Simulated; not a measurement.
# Li15Cl16, PBE: a self-consistent calculation at fixed positions

Program: an electronic-structure code (development build), plane waves with its own PAW datasets. The cell is a crystal's, with a point defect. It was generated, and needn't be a real material.

## Input

Lengths are in Å, energies in eV and positions fractional. Keys for the starting density, mixing and convergence are left out.

```yaml
crystal:
  lattice:
    - [-5.1832722, 5.1832722, 5.1832722]
    - [5.1832722, -5.1832722, 5.1832722]
    - [5.1832722, 5.1832722, -5.1832722]
  atoms:
    - { symbol: Li, position: [0.0, 0.25, 0.75] }
    - { symbol: Li, position: [0.0, 0.5, 0.5] }
    - { symbol: Li, position: [0.0, 0.75, 0.25] }
    - { symbol: Li, position: [0.25, 0.0, 0.75] }
    - { symbol: Li, position: [0.25, 0.25, 0.5] }
    - { symbol: Li, position: [0.25, 0.5, 0.25] }
    - { symbol: Li, position: [0.25, 0.75, 0.0] }
    - { symbol: Li, position: [0.5, 0.0, 0.5] }
    - { symbol: Li, position: [0.5, 0.25, 0.25] }
    - { symbol: Li, position: [0.5, 0.5, 0.0] }
    - { symbol: Li, position: [0.5, 0.75, 0.75] }
    - { symbol: Li, position: [0.75, 0.0, 0.25] }
    - { symbol: Li, position: [0.75, 0.25, 0.0] }
    - { symbol: Li, position: [0.75, 0.5, 0.75] }
    - { symbol: Li, position: [0.75, 0.75, 0.5] }
    - { symbol: Cl, position: [0.5, 0.5, 0.5] }
    - { symbol: Cl, position: [0.5, 0.75, 0.25] }
    - { symbol: Cl, position: [0.5, 0.0, 0.0] }
    - { symbol: Cl, position: [0.5, 0.25, 0.75] }
    - { symbol: Cl, position: [0.75, 0.5, 0.25] }
    - { symbol: Cl, position: [0.738052224, 0.738052224, 0.0], spin: 0.1667 }
    - { symbol: Cl, position: [0.738052224, 0.0, 0.738052224], spin: 0.1667 }
    - { symbol: Cl, position: [0.75, 0.25, 0.5] }
    - { symbol: Cl, position: [0.0, 0.5, 0.0] }
    - { symbol: Cl, position: [0.0, 0.738052224, 0.738052224], spin: 0.1667 }
    - { symbol: Cl, position: [0.0, 0.0, 0.5] }
    - { symbol: Cl, position: [0.0, 0.261947776, 0.261947776], spin: 0.1667 }
    - { symbol: Cl, position: [0.25, 0.5, 0.75] }
    - { symbol: Cl, position: [0.25, 0.75, 0.5] }
    - { symbol: Cl, position: [0.261947776, 0.0, 0.261947776], spin: 0.1667 }
    - { symbol: Cl, position: [0.261947776, 0.261947776, 0.0], spin: 0.1667 }
kpoints:
  mp_grid: { grid: [3, 3, 3], shift: [0.0, 0.0, 0.0] }
magnetization:
  spin_polarized: true
scf:
  occupations: { method: gaussian, width: 0.0759 }
hamiltonian:
  pseudopotentials: { kind: paw }
  xc: pbe
basis:
  ecutwfc: 420
```

## Result

- Free energy: -20395.8809 eV per cell, -657.9316 eV per atom (its zero depends on the PAW datasets)
- Energy extrapolated to zero smearing: -20395.8560 eV per cell
- Valence electrons: 157
- k-points at the start of the run: 4
- Spin: collinear, with every site's spin moment under 0.01 μB

Electrons near each atom are the smooth valence density's integral over a sphere (radii in Å: Li 1.40, Cl 1.28). The spheres may overlap, only waves up to 11 Å⁻¹ are summed, and the values aren't ionic charges.

| Atom | Electrons |
|---|---|
| Li 1 | 2.59 |
| Li 2 | 2.70 |
| Li 3 | 2.59 |
| Li 4 | 2.59 |
| Li 5 | 2.59 |
| Li 6 | 2.59 |
| Li 7 | 2.59 |
| Li 8 | 2.70 |
| Li 9 | 2.59 |
| Li 10 | 2.70 |
| Li 11 | 2.59 |
| Li 12 | 2.59 |
| Li 13 | 2.59 |
| Li 14 | 2.59 |
| Li 15 | 2.59 |
| Cl 16 | 6.25 |
| Cl 17 | 6.25 |
| Cl 18 | 6.25 |
| Cl 19 | 6.25 |
| Cl 20 | 6.25 |
| Cl 21 | 6.22 |
| Cl 22 | 6.22 |
| Cl 23 | 6.25 |
| Cl 24 | 6.25 |
| Cl 25 | 6.22 |
| Cl 26 | 6.25 |
| Cl 27 | 6.22 |
| Cl 28 | 6.25 |
| Cl 29 | 6.25 |
| Cl 30 | 6.22 |
| Cl 31 | 6.22 |

Long-wave Fourier components of the smooth valence density, as its integral over the cell times exp(-iG·r), in electrons:

| h k l | d, Å | Re | Im |
|---|---|---|---|
| 0 0 1 | 7.330 | -4.44 | 0.00 |
| 0 1 0 | 7.330 | -4.44 | 0.00 |
| 0 1 -1 | 7.330 | -4.44 | 0.00 |
| 1 0 0 | 7.330 | -4.44 | 0.00 |
| 1 0 -1 | 7.330 | -4.44 | 0.00 |
| 1 -1 0 | 7.330 | -4.44 | 0.00 |
| 1 1 -1 | 5.183 | -2.05 | 0.00 |
| 1 -1 1 | 5.183 | -2.05 | 0.00 |
| 1 -1 -1 | 5.183 | -2.05 | 0.00 |
| 0 1 1 | 4.232 | -3.54 | 0.00 |
| 0 1 -2 | 4.232 | -3.54 | 0.00 |
| 0 2 -1 | 4.232 | -3.54 | 0.00 |
| 1 0 1 | 4.232 | -3.54 | 0.00 |
| 1 0 -2 | 4.232 | -3.54 | 0.00 |

This state isn't known to be the ground state.
